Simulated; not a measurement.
# Tm4Cs4Se12Zn4P, PBE: a self-consistent calculation at fixed positions

Program: an electronic-structure code (development build), plane waves with its own PAW datasets. The cell is a crystal's, with a point defect. It was generated, and needn't be a real material.

## Input

Lengths are in Å, energies in eV and positions fractional. Keys for the starting density, mixing and convergence are left out.

```yaml
crystal:
  lattice:
    - [8.056385, -0.010629, -0.009105]
    - [2.024343, -7.780227, 0.139548]
    - [4.040193, 0.188589, -10.629771]
  atoms:
    - { symbol: Tm, position: [0.99976, 0.000166, 0.000923] }
    - { symbol: Tm, position: [0.506854, 0.993609, 0.992476] }
    - { symbol: Tm, position: [0.254643, 0.003822, 0.497076] }
    - { symbol: Tm, position: [0.748403, 0.014287, 0.484888] }
    - { symbol: Cs, position: [0.492797, 0.520068, 0.757662] }
    - { symbol: Cs, position: [0.987881, 0.525725, 0.751259] }
    - { symbol: Cs, position: [0.979748, 0.503557, 0.265362] }
    - { symbol: Cs, position: [0.495291, 0.49247, 0.251468] }
    - { symbol: Se, position: [0.220937, 0.243289, 0.947485] }
    - { symbol: Se, position: [0.711783, 0.232204, 0.94569] }
    - { symbol: Se, position: [0.077456, 0.797883, 0.448577] }
    - { symbol: Se, position: [0.581917, 0.769557, 0.437073] }
    - { symbol: Se, position: [0.262561, 0.766538, 0.067262] }
    - { symbol: Se, position: [0.776281, 0.758472, 0.054557] }
    - { symbol: Se, position: [0.416097, 0.246124, 0.554487] }
    - { symbol: Se, position: [0.935606, 0.238535, 0.558133] }
    - { symbol: Se, position: [0.148093, 0.892413, 0.755185] }
    - { symbol: Se, position: [0.635894, 0.914586, 0.748184] }
    - { symbol: Se, position: [0.314783, 0.126118, 0.26536] }
    - { symbol: Se, position: [0.85016, 0.112097, 0.241989] }
    - { symbol: Zn, position: [0.357514, 0.082966, 0.735509] }
    - { symbol: Zn, position: [0.855269, 0.078444, 0.748685] }
    - { symbol: Zn, position: [0.1413, 0.916695, 0.249469] }
    - { symbol: Zn, position: [0.63258, 0.933334, 0.255206] }
    - { symbol: P, position: [0.671882, 0.375752, 0.455907] }
kpoints:
  mp_grid: { grid: [3, 3, 2], shift: [0.0, 0.0, 0.5] }
magnetization:
  spin_polarized: false
scf:
  occupations: { method: fermi_dirac, width: 0.0362 }
  lower_state_search: "off"
hamiltonian:
  pseudopotentials: { kind: paw }
  xc: pbe
total_charge: -1
basis:
  ecutwfc: 420
```

## Result

- Free energy: -154005.9342 eV per cell, -6160.2374 eV per atom (its zero depends on the PAW datasets)
- Energy extrapolated to zero smearing: -154005.7580 eV per cell
- Valence electrons: 374
- k-points at the start of the run: 9
- Spin: not polarised

Electrons near each atom are the smooth valence density's integral over a sphere (radii in Å: Tm 1.40, Cs 1.40, Se 1.40, Zn 1.40, P 1.39). The spheres may overlap, only waves up to 11 Å⁻¹ are summed, and the values aren't ionic charges.

| Atom | Electrons |
|---|---|
| Tm 1 | 20.96 |
| Tm 2 | 20.95 |
| Tm 3 | 21.12 |
| Tm 4 | 21.06 |
| Cs 5 | 6.72 |
| Cs 6 | 6.71 |
| Cs 7 | 6.73 |
| Cs 8 | 6.74 |
| Se 9 | 15.06 |
| Se 10 | 15.15 |
| Se 11 | 15.26 |
| Se 12 | 15.17 |
| Se 13 | 15.21 |
| Se 14 | 15.09 |
| Se 15 | 15.21 |
| Se 16 | 15.14 |
| Se 17 | 15.16 |
| Se 18 | 15.25 |
| Se 19 | 15.17 |
| Se 20 | 15.22 |
| Zn 21 | 11.48 |
| Zn 22 | 11.46 |
| Zn 23 | 11.63 |
| Zn 24 | 11.40 |
| P 25 | 4.31 |

Long-wave Fourier components of the smooth valence density, as its integral over the cell times exp(-iG·r), in electrons:

| h k l | d, Å | Re | Im |
|---|---|---|---|
| 0 0 1 | 10.620 | -6.56 | -4.36 |
| 0 1 0 | 7.774 | 151 | -7.42 |
| 1 0 1 | 7.344 | 4.77 | -2.49 |
| 1 0 0 | 7.290 | 0.00 | 1.33 |
| 0 1 -1 | 6.385 | -22.7 | 7.17 |
| 0 1 1 | 6.166 | 20.3 | 6.95 |
| 1 1 0 | 6.136 | 5.45 | -1.05 |
| 1 1 1 | 6.067 | -4.25 | 1.51 |
| 0 0 2 | 5.310 | 45.3 | 8.79 |
| 1 0 2 | 5.271 | -7.06 | -2.38 |
| 1 0 -1 | 5.211 | 1.94 | 3.92 |
| 1 -1 1 | 4.822 | -0.63 | -0.07 |
| 1 1 -1 | 4.784 | 1.89 | 9.17 |
| 1 -1 0 | 4.758 | 1.68 | -4.14 |

This state isn't known to be the ground state.
